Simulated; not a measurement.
# Cs2Ag6Se4, r2SCAN: a self-consistent calculation at fixed positions

Program: an electronic-structure code (development build), plane waves with its own PAW datasets. The cell matches entry 1509996 of the Crystallography Open Database, at 1.022 times its volume per atom.

## Input

Lengths are in Å, energies in eV and positions fractional. Keys for the starting density, mixing and convergence are left out.

```yaml
crystal:
  lattice:
    - [0.0, 4.473226, 0.0]
    - [8.431744, -2.236613, 0.0]
    - [3.522779, 0.0, -8.458769]
  atoms:
    - { symbol: Cs, position: [0.1369, 0.2738, 0.9542] }
    - { symbol: Cs, position: [0.8631, 0.7262, 0.0458] }
    - { symbol: Ag, position: [0.5903, 0.1806, 0.3615] }
    - { symbol: Ag, position: [0.4097, 0.8194, 0.6385] }
    - { symbol: Se, position: [0.522, 0.044, 0.7704] }
    - { symbol: Se, position: [0.478, 0.956, 0.2296] }
    - { symbol: Ag, position: [0.0566, 0.1132, 0.6005] }
    - { symbol: Ag, position: [0.9434, 0.8868, 0.3995] }
    - { symbol: Se, position: [0.1945, 0.389, 0.3152] }
    - { symbol: Se, position: [0.8055, 0.611, 0.6848] }
    - { symbol: Ag, position: [0.6891, 0.3782, 0.5585] }
    - { symbol: Ag, position: [0.3109, 0.6218, 0.4415] }
kpoints:
  mp_grid: { grid: [4, 3, 2], shift: [0.0, 0.0, 0.5] }
magnetization:
  spin_polarized: false
scf:
  occupations: { method: fermi_dirac }
  lower_state_search: "off"
hamiltonian:
  pseudopotentials: { kind: paw }
  xc: r2scan
basis:
  ecutwfc: 500
```

## Result

- Free energy: -78914.4583 eV per cell, -6576.2049 eV per atom (its zero depends on the PAW datasets)
- Energy extrapolated to zero smearing: -78914.4570 eV per cell
- Valence electrons: 196
- k-points at the start of the run: 12
- Spin: not polarised

Electrons near each atom are the smooth valence density's integral over a sphere (radii in Å: Cs 1.40, Ag 1.40, Se 1.40). The spheres may overlap, only waves up to 11 Å⁻¹ are summed, and the values aren't ionic charges.

| Atom | Electrons |
|---|---|
| Cs 1 | 6.70 |
| Cs 2 | 6.70 |
| Ag 3 | 18.02 |
| Ag 4 | 18.02 |
| Se 5 | 15.06 |
| Se 6 | 15.06 |
| Ag 7 | 18.03 |
| Ag 8 | 18.03 |
| Se 9 | 15.00 |
| Se 10 | 15.00 |
| Ag 11 | 18.02 |
| Ag 12 | 18.02 |

Long-wave Fourier components of the smooth valence density, as its integral over the cell times exp(-iG·r), in electrons:

| h k l | d, Å | Re | Im |
|---|---|---|---|
| 0 0 1 | 8.459 | -79.2 | 0.00 |
| 0 1 0 | 7.784 | 20.0 | 0.00 |
| 0 1 1 | 7.293 | -4.16 | 0.00 |
| 0 1 -1 | 4.870 | 10.9 | 0.00 |
| 0 1 2 | 4.515 | -9.91 | 0.00 |
| 1 0 0 | 4.299 | -19.1 | 0.00 |
| 1 -1 0 | 4.299 | -19.1 | 0.00 |
| 0 0 2 | 4.229 | -8.20 | 0.00 |
| 0 2 1 | 4.202 | 25.1 | 0.00 |
| 1 0 1 | 4.008 | -11.9 | 0.00 |
| 1 -1 -1 | 4.008 | -11.9 | 0.00 |
| 0 2 0 | 3.892 | 3.93 | 0.00 |
| 1 0 -1 | 3.678 | 17.3 | 0.00 |
| 1 -1 1 | 3.678 | 17.3 | 0.00 |

This state isn't known to be the ground state.
